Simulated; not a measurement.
# Al16Th8, r2SCAN: a self-consistent calculation at fixed positions

Program: an electronic-structure code (development build), plane waves with its own PAW datasets. The cell is strained, with displaced atoms. It was generated, and needn't be a real material.

## Input

Lengths are in Å, energies in eV and positions fractional. Keys for the starting density, mixing and convergence are left out.

```yaml
crystal:
  lattice:
    - [2.276669, 3.828362, -4.211356]
    - [-8.754042, 7.543744, 0.082734]
    - [6.607355, 3.865472, 4.127868]
  atoms:
    - { symbol: Al, position: [0.481166, 0.107677, 0.98004] }
    - { symbol: Al, position: [0.875072, 0.214687, 0.330581] }
    - { symbol: Al, position: [0.966747, 0.607139, 0.499905] }
    - { symbol: Al, position: [0.377601, 0.720685, 0.871335] }
    - { symbol: Al, position: [0.255574, 0.349181, 0.716216] }
    - { symbol: Al, position: [0.589173, 0.499288, 0.125949] }
    - { symbol: Al, position: [0.703457, 0.875412, 0.249576] }
    - { symbol: Al, position: [0.177597, 0.960015, 0.60176] }
    - { symbol: Al, position: [0.893652, 0.035499, 0.409491] }
    - { symbol: Al, position: [0.262244, 0.164794, 0.725289] }
    - { symbol: Al, position: [0.432293, 0.524532, 0.926292] }
    - { symbol: Al, position: [0.799968, 0.653268, 0.279971] }
    - { symbol: Al, position: [0.699625, 0.265157, 0.104942] }
    - { symbol: Al, position: [0.981422, 0.409204, 0.536164] }
    - { symbol: Al, position: [0.187919, 0.763156, 0.667975] }
    - { symbol: Al, position: [0.513228, 0.883834, 0.046757] }
    - { symbol: Th, position: [0.008904, 0.977952, 0.004646] }
    - { symbol: Th, position: [0.508213, 0.509966, 0.468903] }
    - { symbol: Th, position: [0.759982, 0.245671, 0.746818] }
    - { symbol: Th, position: [0.118292, 0.372455, 0.133981] }
    - { symbol: Th, position: [0.211492, 0.764433, 0.229777] }
    - { symbol: Th, position: [0.65518, 0.873724, 0.610977] }
    - { symbol: Th, position: [0.406016, 0.113166, 0.394999] }
    - { symbol: Th, position: [0.858554, 0.650861, 0.909198] }
kpoints:
  mp_grid: { grid: [3, 2, 3], shift: [0.5, 0.5, 0.0] }
magnetization:
  spin_polarized: false
scf:
  occupations: { method: fermi_dirac }
  lower_state_search: "off"
hamiltonian:
  pseudopotentials: { kind: paw }
  xc: r2scan
basis:
  ecutwfc: 500
```

## Result

- Free energy: -114608.1906 eV per cell, -4775.3413 eV per atom (its zero depends on the PAW datasets)
- Energy extrapolated to zero smearing: -114608.0541 eV per cell
- Valence electrons: 144
- k-points at the start of the run: 9
- Spin: not polarised

Electrons near each atom are the smooth valence density's integral over a sphere (radii in Å: Al 1.40, Th 1.40). The spheres may overlap, only waves up to 11 Å⁻¹ are summed, and the values aren't ionic charges.

| Atom | Electrons |
|---|---|
| Al 1 | 2.03 |
| Al 2 | 2.24 |
| Al 3 | 2.27 |
| Al 4 | 2.44 |
| Al 5 | 2.27 |
| Al 6 | 2.40 |
| Al 7 | 2.48 |
| Al 8 | 2.23 |
| Al 9 | 2.35 |
| Al 10 | 2.51 |
| Al 11 | 2.32 |
| Al 12 | 2.33 |
| Al 13 | 2.23 |
| Al 14 | 2.16 |
| Al 15 | 2.28 |
| Al 16 | 2.44 |
| Th 17 | 8.46 |
| Th 18 | 8.48 |
| Th 19 | 8.48 |
| Th 20 | 8.44 |
| Th 21 | 8.55 |
| Th 22 | 8.47 |
| Th 23 | 8.59 |
| Th 24 | 8.50 |

Long-wave Fourier components of the smooth valence density, as the integral over the cell of the density times exp(-iG·r), in electrons:

| h k l | d, Å | Re | Im |
|---|---|---|---|
| 0 1 0 | 10.862 | 3.04 | 4.28 |
| 0 0 1 | 8.007 | 0.48 | -4.14 |
| 0 1 -1 | 7.743 | -3.98 | 2.22 |
| 1 0 0 | 5.839 | 1.16 | 3.59 |
| 0 1 1 | 5.637 | 0.28 | 5.28 |
| 1 1 0 | 5.636 | 0.25 | 1.10 |
| 1 0 1 | 5.513 | 3.45 | -2.40 |
| 0 2 0 | 5.431 | -2.60 | 1.60 |
| 0 2 -1 | 5.367 | -6.52 | 7.93 |
| 1 -1 1 | 4.981 | 0.16 | -0.47 |
| 1 1 1 | 4.854 | 3.62 | -0.20 |
| 1 -1 0 | 4.760 | 0.58 | -2.11 |
| 1 2 0 | 4.447 | -2.54 | 3.26 |
| 1 1 -1 | 4.397 | 2.64 | 0.36 |

This state isn't known to be the ground state.
